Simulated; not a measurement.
# YbP, RPBE: a self-consistent calculation at fixed positions

Program: an electronic-structure code (development build), plane waves with its own PAW datasets. The cell is a known structure type with other elements put in, then strained and with its atoms displaced. It was generated, and needn't be a real material.

## Input

Lengths are in Å, energies in eV and positions fractional. Keys for the starting density, mixing and convergence are left out.

```yaml
crystal:
  lattice:
    - [0.102351, 2.759254, 2.747308]
    - [2.781317, 0.088377, 2.761282]
    - [2.892613, 2.884523, -0.022918]
  atoms:
    - { symbol: Yb, position: [0.490002, 0.525184, 0.483864] }
    - { symbol: P, position: [0.007912, 0.011756, 0.990636] }
kpoints:
  mp_grid: { grid: [6, 6, 5], shift: [0.5, 0.5, 0.0] }
magnetization:
  spin_polarized: false
scf:
  occupations: { method: cold, width: 0.1746 }
  lower_state_search: "off"
hamiltonian:
  pseudopotentials: { kind: paw }
  xc: rpbe
basis:
  ecutwfc: 420
```

## Result

- Free energy: -14568.2313 eV per cell, -7284.1156 eV per atom (its zero depends on the PAW datasets)
- Energy extrapolated to zero smearing: -14568.3143 eV per cell
- Valence electrons: 29
- k-points at the start of the run: 90
- Spin: not polarised

Electrons near each atom are the smooth valence density's integral over a sphere (radii in Å: Yb 1.40, P 1.39). The spheres may overlap, only waves up to 11 Å⁻¹ are summed, and the values aren't ionic charges.

| Atom | Electrons |
|---|---|
| Yb 1 | 22.11 |
| P 2 | 4.62 |

Long-wave Fourier components of the smooth valence density, as its integral over the cell times exp(-iG·r), in electrons:

| h k l | d, Å | Re | Im |
|---|---|---|---|
| 0 0 1 | 3.304 | -15.0 | -1.63 |
| 1 1 1 | 3.268 | -15.0 | -0.25 |
| 0 1 0 | 3.133 | -14.6 | 2.51 |
| 1 0 0 | 3.112 | -14.7 | -1.16 |
| 0 1 1 | 2.780 | 17.1 | -0.91 |
| 1 0 1 | 2.771 | 16.9 | 2.55 |
| 1 1 0 | 2.766 | 17.0 | -1.67 |
| 1 1 2 | 2.042 | 12.4 | 1.29 |
| 0 1 -1 | 1.971 | 11.5 | -3.03 |
| 1 0 -1 | 1.963 | 11.8 | -0.47 |
| 1 2 1 | 1.958 | 11.7 | -1.79 |
| 2 1 1 | 1.945 | 11.7 | 0.76 |
| 1 -1 0 | 1.891 | 11.0 | 2.45 |
| 0 1 2 | 1.714 | -9.92 | -0.45 |

This state isn't known to be the ground state.
